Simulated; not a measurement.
# Mg2C2O6, a composed functional: a self-consistent calculation at fixed positions

Program: an electronic-structure code (development build), plane waves with its own PAW datasets. The cell is disordered. It was generated, and needn't be a real material.

## Input

Lengths are in Å, energies in eV and positions fractional. Keys for the starting density, mixing and convergence are left out.

```yaml
crystal:
  lattice:
    - [5.038239, 0.405817, -0.720221]
    - [0.847906, 4.64185, -0.211092]
    - [0.566487, -0.627945, 4.212665]
  atoms:
    - { symbol: Mg, position: [0.242612, 0.082564, 0.459889] }
    - { symbol: Mg, position: [0.85001, 0.142066, 0.960424] }
    - { symbol: C, position: [0.63949, 0.752751, 0.652868] }
    - { symbol: C, position: [0.961517, 0.583334, 0.315323] }
    - { symbol: O, position: [0.463852, 0.430277, 0.734916] }
    - { symbol: O, position: [0.775677, 0.342638, 0.494029] }
    - { symbol: O, position: [0.604245, 0.821767, 0.101293] }
    - { symbol: O, position: [0.129811, 0.68496, 0.704242] }
    - { symbol: O, position: [0.496879, 0.535585, 0.266116] }
    - { symbol: O, position: [0.259388, 0.351085, 0.041877] }
kpoints:
  mp_grid: { grid: [4, 4, 4], shift: [0.0, 0.5, 0.0] }
magnetization:
  spin_polarized: false
scf:
  occupations: { method: fermi_dirac }
  lower_state_search: "off"
hamiltonian:
  pseudopotentials: { kind: paw }
  xc: { exchange: { pbe: 0.88, slater: 0.12 }, correlation: lda }
basis:
  ecutwfc: 420
```

## Result

- Free energy: -7784.2932 eV per cell, -778.4293 eV per atom (its zero depends on the PAW datasets)
- Energy extrapolated to zero smearing: -7784.1993 eV per cell
- Valence electrons: 64
- k-points at the start of the run: 32
- Spin: not polarised

Electrons near each atom are the smooth valence density's integral over a sphere (radii in Å: Mg 1.40, C 1.06, O 0.95). The spheres may overlap, only waves up to 11 Å⁻¹ are summed, and the values aren't ionic charges.

| Atom | Electrons |
|---|---|
| Mg 1 | 8.82 |
| Mg 2 | 8.87 |
| C 3 | 3.22 |
| C 4 | 3.22 |
| O 5 | 5.45 |
| O 6 | 5.55 |
| O 7 | 5.46 |
| O 8 | 5.44 |
| O 9 | 5.40 |
| O 10 | 5.46 |

Long-wave Fourier components of the smooth valence density, as its integral over the cell times exp(-iG·r), in electrons:

| h k l | d, Å | Re | Im |
|---|---|---|---|
| 1 0 0 | 4.926 | -4.21 | -0.45 |
| 0 1 0 | 4.497 | -5.78 | -5.96 |
| 0 0 1 | 4.237 | -1.27 | 0.09 |
| 1 1 0 | 3.863 | 5.39 | -3.14 |
| 0 1 -1 | 3.373 | 2.08 | -1.11 |
| 1 0 1 | 3.252 | 0.47 | 8.95 |
| 1 0 -1 | 3.175 | -0.76 | 2.81 |
| 1 1 -1 | 3.046 | 8.76 | 2.60 |
| 1 -1 0 | 2.958 | 6.62 | 4.32 |
| 0 1 1 | 2.858 | 1.48 | -1.59 |
| 1 1 1 | 2.696 | -6.62 | 15.7 |
| 1 -1 1 | 2.578 | 3.16 | 14.5 |
| 2 0 0 | 2.463 | -6.63 | 0.86 |
| 2 1 0 | 2.447 | 4.13 | 11.2 |

This state isn't known to be the ground state.
